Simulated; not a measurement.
# K2OsCl6, PBE: a self-consistent calculation at fixed positions

Program: an electronic-structure code (development build), plane waves with its own PAW datasets. The cell is a slab in vacuum. It was generated, and needn't be a real material.

## Input

Lengths are in Å, energies in eV and positions fractional. Keys for the starting density, mixing and convergence are left out.

```yaml
crystal:
  lattice:
    - [6.780313, 0.0, 0.0]
    - [3.333012, -5.821998, 0.0]
    - [0.0, 0.0, 18.62309268]
  atoms:
    - { symbol: K, position: [0.37363, 0.372274, 0.46127978] }
    - { symbol: K, position: [0.043373, 0.038194, 0.60820493] }
    - { symbol: Os, position: [0.038225, 0.050039, 0.38727278] }
    - { symbol: Cl, position: [0.869384, 0.366818, 0.46032277] }
    - { symbol: Cl, position: [0.532606, 0.529569, 0.6089923] }
    - { symbol: Cl, position: [0.534587, 0.046336, 0.61272722] }
    - { symbol: Cl, position: [0.865048, 0.887294, 0.45664409] }
    - { symbol: Cl, position: [0.358867, 0.875499, 0.45949484] }
    - { symbol: Cl, position: [0.041894, 0.543766, 0.61052001] }
kpoints:
  mp_grid: { grid: [3, 3, 1], shift: [0.0, 0.5, 0.0] }
magnetization:
  spin_polarized: false
scf:
  occupations: { method: fermi_dirac }
hamiltonian:
  pseudopotentials: { kind: paw }
  xc: pbe
basis:
  ecutwfc: 420
efield:
  axis: 3
  dipole_correction: true
  amplitude: -0.057
```

## Result

- Free energy: -20939.9522 eV per cell, -2326.6614 eV per atom (its zero depends on the PAW datasets)
- Energy extrapolated to zero smearing: -20939.7796 eV per cell
- Valence electrons: 76
- k-points at the start of the run: 5
- Spin: not polarised

Electrons near each atom are the smooth valence density's integral over a sphere (radii in Å: K 1.40, Os 1.40, Cl 1.28). The spheres may overlap, only waves up to 11 Å⁻¹ are summed, and the values aren't ionic charges.

| Atom | Electrons |
|---|---|
| K 1 | 7.80 |
| K 2 | 7.79 |
| Os 3 | 14.65 |
| Cl 4 | 6.21 |
| Cl 5 | 6.01 |
| Cl 6 | 6.00 |
| Cl 7 | 6.17 |
| Cl 8 | 6.19 |
| Cl 9 | 6.01 |

Long-wave Fourier components of the smooth valence density, as the integral over the cell of the density times exp(-iG·r), in electrons:

| h k l | d, Å | Re | Im |
|---|---|---|---|
| 0 0 1 | 18.623 | -63.1 | 1.35 |
| 0 0 2 | 9.312 | 31.9 | 0.67 |
| 0 0 3 | 6.208 | 1.04 | -6.82 |
| 1 0 0 | 5.884 | 13.3 | -5.24 |
| 1 1 0 | 5.834 | 13.9 | -5.50 |
| 0 1 0 | 5.822 | 13.6 | -6.49 |
| 1 0 1 | 5.611 | -11.4 | -3.43 |
| 1 0 -1 | 5.611 | -8.35 | 11.9 |
| 1 1 1 | 5.567 | -15.2 | -2.87 |
| 1 1 -1 | 5.567 | -6.49 | 10.6 |
| 0 1 1 | 5.557 | -12.5 | -2.23 |
| 0 1 -1 | 5.557 | -7.70 | 12.8 |
| 1 0 2 | 4.974 | 3.73 | 8.94 |
| 1 0 -2 | 4.974 | -0.76 | -12.6 |

This state isn't known to be the ground state.
